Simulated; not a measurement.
# Ni4Na4O6, PBE +U: a self-consistent calculation at fixed positions

Program: an electronic-structure code (development build), plane waves with its own PAW datasets. The cell is a known structure type with other elements put in, at an estimated volume. It was generated, and needn't be a real material.

## Input

Lengths are in Å, energies in eV and positions fractional. Keys for the starting density, mixing and convergence are left out.

```yaml
crystal:
  lattice:
    - [5.60469337, 0.0, 0.0]
    - [0.0, 5.73180992, 0.0]
    - [-2.62213964, 0.0, 5.02636959]
  atoms:
    - { symbol: Ni, position: [0.335, 0.122, 0.073] }
    - { symbol: Ni, position: [0.665, 0.622, 0.427] }
    - { symbol: Ni, position: [0.665, 0.878, 0.927] }
    - { symbol: Ni, position: [0.335, 0.378, 0.573] }
    - { symbol: Na, position: [0.152, 0.846, 0.411] }
    - { symbol: Na, position: [0.848, 0.346, 0.089] }
    - { symbol: Na, position: [0.848, 0.154, 0.589] }
    - { symbol: Na, position: [0.152, 0.654, 0.911] }
    - { symbol: O, position: [0.372, 0.425, 0.247] }
    - { symbol: O, position: [0.628, 0.925, 0.253] }
    - { symbol: O, position: [0.628, 0.575, 0.753] }
    - { symbol: O, position: [0.372, 0.075, 0.747] }
    - { symbol: O, position: [0.0, 0.0, 0.0] }
    - { symbol: O, position: [0.0, 0.5, 0.5] }
kpoints:
  mp_grid: { grid: [4, 3, 4], shift: [0.5, 0.0, 0.0] }
magnetization:
  spin_polarized: true
scf:
  occupations: { method: fermi_dirac, width: 0.0137 }
hamiltonian:
  pseudopotentials: { kind: paw }
  xc: pbe
  hubbard:
    projectors: all-electron-ortho-atomic
    sites: [{ species: Ni, l: d, u_eff: 1.19 }]
basis:
  ecutwfc: 420
```

## Result

- Free energy: -32704.1730 eV per cell, -2336.0124 eV per atom (its zero depends on the PAW datasets)
- Energy extrapolated to zero smearing: -32704.1730 eV per cell
- Valence electrons: 144
- k-points at the start of the run: 24 (the crystal's symmetry wasn't imposed)
- Spin: collinear
- Total spin moment of the cell: about 0.0 μB

Electrons near each atom are the smooth valence density's integral over a sphere (radii in Å: Ni 1.38, Na 1.40, O 0.95). The spheres may overlap, only waves up to 11 Å⁻¹ are summed, and the values aren't ionic charges. The spin moments are the program's own, from other spheres that don't overlap.

| Atom | Electrons | Spin moment, μB |
|---|---|---|
| Ni 1 | 18.24 | -1.30 |
| Ni 2 | 18.26 | 1.27 |
| Ni 3 | 18.26 | -1.27 |
| Ni 4 | 18.24 | 1.30 |
| Na 5 | 8.57 | 0.00 |
| Na 6 | 8.56 | 0.00 |
| Na 7 | 8.56 | 0.00 |
| Na 8 | 8.57 | 0.00 |
| O 9 | 5.70 | 0.11 |
| O 10 | 5.71 | -0.09 |
| O 11 | 5.70 | 0.09 |
| O 12 | 5.70 | -0.11 |
| O 13 | 5.72 | -0.20 |
| O 14 | 5.72 | 0.20 |

Long-wave Fourier components of the smooth valence density, as its integral over the cell times exp(-iG·r), in electrons:

| h k l | d, Å | Re | Im |
|---|---|---|---|
| 0 1 0 | 5.732 | 0.00 | -0.03 |
| 1 0 0 | 4.969 | -18.6 | 0.07 |
| 0 1 1 | 3.779 | 34.1 | 0.00 |
| 0 1 -1 | 3.779 | 34.1 | 0.00 |
| 1 1 0 | 3.755 | -22.4 | 0.02 |
| 1 -1 0 | 3.755 | 22.4 | -0.02 |
| 1 1 -1 | 3.689 | -6.58 | 0.03 |
| 1 -1 -1 | 3.689 | -6.58 | 0.03 |
| 0 2 0 | 2.866 | 11.9 | 0.00 |
| 1 0 -2 | 2.831 | 28.4 | -0.04 |
| 1 1 1 | 2.603 | -24.6 | 0.04 |
| 1 -1 1 | 2.603 | -24.5 | 0.04 |
| 1 1 -2 | 2.538 | -8.94 | 0.05 |
| 1 -1 -2 | 2.538 | 8.94 | -0.05 |

A later search on this cell and these settings reached a state 6.2 meV per atom lower, so the state above isn't the ground state.
